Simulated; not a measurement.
# H3Al6, PBE: a self-consistent calculation at fixed positions

Program: an electronic-structure code (development build), plane waves with its own PAW datasets. The cell is a known structure type with other elements put in, at an estimated volume. It was generated, and needn't be a real material.

## Input

Lengths are in Å, energies in eV and positions fractional. Keys for the starting density, mixing and convergence are left out.

```yaml
crystal:
  lattice:
    - [4.331404, 0.0, 0.0]
    - [-2.165702, 3.75111, 0.0]
    - [0.0, 0.0, 6.033477]
  atoms:
    - { symbol: H, position: [0.5, 0.5, 0.1667] }
    - { symbol: H, position: [0.0, 0.5, 0.83337] }
    - { symbol: H, position: [0.5, 0.0, 0.50003] }
    - { symbol: Al, position: [0.8382, 0.1618, 0.1667] }
    - { symbol: Al, position: [0.6764, 0.8382, 0.83337] }
    - { symbol: Al, position: [0.8382, 0.6764, 0.50003] }
    - { symbol: Al, position: [0.1618, 0.8382, 0.1667] }
    - { symbol: Al, position: [0.3236, 0.1618, 0.83337] }
    - { symbol: Al, position: [0.1618, 0.3236, 0.50003] }
kpoints:
  mp_grid: { grid: [5, 5, 3], shift: [0.0, 0.0, 0.0] }
magnetization:
  spin_polarized: false
scf:
  occupations: { method: gaussian, width: 0.0679 }
  lower_state_search: "off"
hamiltonian:
  pseudopotentials: { kind: paw }
  xc: pbe
basis:
  ecutwfc: 420
```

## Result

- Free energy: -3265.7138 eV per cell, -362.8571 eV per atom (its zero depends on the PAW datasets)
- Energy extrapolated to zero smearing: -3265.7051 eV per cell
- Valence electrons: 21
- k-points at the start of the run: 10
- Spin: not polarised

Electrons near each atom are the smooth valence density's integral over a sphere (radii in Å: H 0.66, Al 1.40). The spheres may overlap, only waves up to 11 Å⁻¹ are summed, and the values aren't ionic charges.

| Atom | Electrons |
|---|---|
| H 1 | 0.56 |
| H 2 | 0.56 |
| H 3 | 0.56 |
| Al 4 | 2.55 |
| Al 5 | 2.55 |
| Al 6 | 2.55 |
| Al 7 | 2.55 |
| Al 8 | 2.55 |
| Al 9 | 2.55 |

Long-wave Fourier components of the smooth valence density, as its integral over the cell times exp(-iG·r), in electrons:

| h k l | d, Å | Re | Im |
|---|---|---|---|
| 0 1 0 | 3.751 | 0.61 | 0.00 |
| 1 0 0 | 3.751 | 0.61 | 0.00 |
| 1 -1 0 | 3.751 | 0.61 | 0.00 |
| 0 1 1 | 3.186 | -0.03 | 0.00 |
| 0 1 -1 | 3.186 | -0.03 | 0.00 |
| 1 0 1 | 3.186 | 0.01 | 0.03 |
| 1 0 -1 | 3.186 | 0.01 | -0.03 |
| 1 -1 1 | 3.186 | 0.01 | -0.03 |
| 1 -1 -1 | 3.186 | 0.01 | 0.03 |
| 0 1 2 | 2.351 | 1.09 | 0.00 |
| 0 1 -2 | 2.351 | 1.09 | 0.00 |
| 1 0 2 | 2.351 | -0.54 | 0.94 |
| 1 0 -2 | 2.351 | -0.54 | -0.94 |
| 1 -1 2 | 2.351 | -0.54 | -0.94 |

This state isn't known to be the ground state.
